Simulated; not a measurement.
# Gd4H8, PBE: a self-consistent calculation at fixed positions

Program: an electronic-structure code (development build), plane waves with its own PAW datasets. The cell is strained, with displaced atoms. It was generated, and needn't be a real material. It carries a charge of +1 e.

## Input

Lengths are in Å, energies in eV and positions fractional. Keys for the starting density, mixing and convergence are left out.

```yaml
crystal:
  lattice:
    - [-2.649607, 5.294496, 2.666215]
    - [2.642757, -2.621794, 5.274672]
    - [2.641226, 2.638499, 0.009118]
  atoms:
    - { symbol: Gd, position: [0.009725, 0.997371, 0.995624] }
    - { symbol: Gd, position: [0.007019, 0.512705, 0.530609] }
    - { symbol: Gd, position: [0.515407, 0.77229, 0.751791] }
    - { symbol: Gd, position: [0.503779, 0.234965, 0.262802] }
    - { symbol: H, position: [0.12413, 0.177501, 0.426194] }
    - { symbol: H, position: [0.117791, 0.689928, 0.94164] }
    - { symbol: H, position: [0.628081, 0.945068, 0.178409] }
    - { symbol: H, position: [0.62354, 0.4392, 0.707247] }
    - { symbol: H, position: [0.369627, 0.55578, 0.324393] }
    - { symbol: H, position: [0.378643, 0.062517, 0.800144] }
    - { symbol: H, position: [0.871072, 0.301716, 0.057788] }
    - { symbol: H, position: [0.882164, 0.801221, 0.554213] }
kpoints:
  mp_grid: { grid: [3, 3, 5], shift: [0.5, 0.5, 0.5] }
magnetization:
  spin_polarized: false
scf:
  occupations: { method: fermi_dirac }
  lower_state_search: "off"
hamiltonian:
  pseudopotentials: { kind: paw }
  xc: pbe
total_charge: 1
basis:
  ecutwfc: 420
```

## Result

- Free energy: -37445.7403 eV per cell, -3120.4784 eV per atom (its zero depends on the PAW datasets)
- Energy extrapolated to zero smearing: -37444.1897 eV per cell
- Valence electrons: 79
- k-points at the start of the run: 23
- Spin: not polarised

Electrons near each atom are the smooth valence density's integral over a sphere (radii in Å: Gd 1.40, H 0.66). The spheres may overlap, only waves up to 11 Å⁻¹ are summed, and the values aren't ionic charges.

| Atom | Electrons |
|---|---|
| Gd 1 | 15.78 |
| Gd 2 | 15.77 |
| Gd 3 | 15.77 |
| Gd 4 | 15.78 |
| H 5 | 0.68 |
| H 6 | 0.69 |
| H 7 | 0.71 |
| H 8 | 0.66 |
| H 9 | 0.66 |
| H 10 | 0.71 |
| H 11 | 0.68 |
| H 12 | 0.70 |

Long-wave Fourier components of the smooth valence density, as the integral over the cell of the density times exp(-iG·r), in electrons:

| h k l | d, Å | Re | Im |
|---|---|---|---|
| 0 1 0 | 6.361 | 3.76 | 1.38 |
| 1 0 0 | 6.125 | 0.10 | 0.26 |
| 1 -1 0 | 4.846 | -2.34 | -1.70 |
| 1 1 0 | 4.077 | -3.77 | 1.50 |
| 1 0 1 | 3.573 | 0.18 | 2.52 |
| 0 0 1 | 3.569 | -0.58 | 2.67 |
| 0 1 1 | 3.188 | -0.32 | -1.20 |
| 0 2 0 | 3.180 | 0.51 | -0.66 |
| 1 -1 1 | 3.177 | 0.14 | -0.46 |
| 2 0 0 | 3.062 | 42.6 | -4.79 |
| 1 1 1 | 3.057 | 42.1 | -6.20 |
| 1 -2 0 | 3.044 | 41.8 | -0.08 |
| 0 1 -1 | 3.043 | 42.4 | 1.56 |
| 2 -1 0 | 2.965 | 0.85 | -1.65 |

This state isn't known to be the ground state. Spin polarisation was switched off, and a magnetic state may lie much lower.
